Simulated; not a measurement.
# Au2Sn2EuCa, r2SCAN: a self-consistent calculation at fixed positions

Program: an electronic-structure code (development build), plane waves with its own PAW datasets. The cell is a crystal's, with a point defect. It was generated, and needn't be a real material.

## Input

Lengths are in Å, energies in eV and positions fractional. Keys for the starting density, mixing and convergence are left out.

```yaml
crystal:
  lattice:
    - [-2.367805, 3.747962, 4.09697]
    - [4.694744, -0.013367, -0.011464]
    - [2.346732, 3.798287, -4.155127]
  atoms:
    - { symbol: Au, position: [0.921003, 0.674123, 0.530689] }
    - { symbol: Au, position: [0.464658, 0.691794, 0.10572] }
    - { symbol: Sn, position: [0.319014, 0.999334, 0.280949] }
    - { symbol: Sn, position: [0.704956, 0.036421, 0.675007] }
    - { symbol: Eu, position: [0.30834, 0.285994, 0.726182] }
    - { symbol: Ca, position: [0.889362, 0.35739, 0.134222] }
kpoints:
  mp_grid: { grid: [3, 5, 3], shift: [0.0, 0.0, 0.5] }
magnetization:
  spin_polarized: false
scf:
  occupations: { method: fermi_dirac }
  lower_state_search: standard
hamiltonian:
  pseudopotentials: { kind: paw }
  xc: r2scan
basis:
  ecutwfc: 500
```

## Result

- Free energy: -49003.2339 eV per cell, -8167.2056 eV per atom (its zero depends on the PAW datasets)
- Energy extrapolated to zero smearing: -49003.1293 eV per cell
- Valence electrons: 93
- k-points at the start of the run: 23
- Spin: not polarised

Electrons near each atom are the smooth valence density's integral over a sphere (radii in Å: Au 1.40, Sn 1.40, Eu 1.40, Ca 1.40). The spheres may overlap, only waves up to 11 Å⁻¹ are summed, and the values aren't ionic charges.

| Atom | Electrons |
|---|---|
| Au 1 | 17.94 |
| Au 2 | 17.96 |
| Sn 3 | 12.46 |
| Sn 4 | 12.40 |
| Eu 5 | 14.73 |
| Ca 6 | 8.39 |

Long-wave Fourier components of the smooth valence density, as its integral over the cell times exp(-iG·r), in electrons:

| h k l | d, Å | Re | Im |
|---|---|---|---|
| 0 0 1 | 5.608 | -7.49 | -0.25 |
| 1 0 0 | 5.522 | -8.55 | -3.02 |
| 1 0 -1 | 4.120 | -10.8 | -12.0 |
| 1 -1 -1 | 4.088 | 0.80 | 9.13 |
| 0 1 0 | 4.071 | 1.24 | 7.12 |
| 1 -1 0 | 3.996 | -1.82 | -0.78 |
| 0 1 1 | 3.976 | 8.91 | -1.44 |
| 1 0 1 | 3.773 | -23.1 | -2.64 |
| 1 -1 -2 | 2.879 | -17.7 | -6.83 |
| 0 1 -1 | 2.874 | -16.9 | -3.24 |
| 2 -1 -1 | 2.863 | -15.6 | 1.99 |
| 1 1 0 | 2.844 | -14.2 | -2.49 |
| 0 0 2 | 2.804 | -8.04 | -26.0 |
| 1 -1 1 | 2.784 | -3.30 | 29.9 |

This state isn't known to be the ground state.
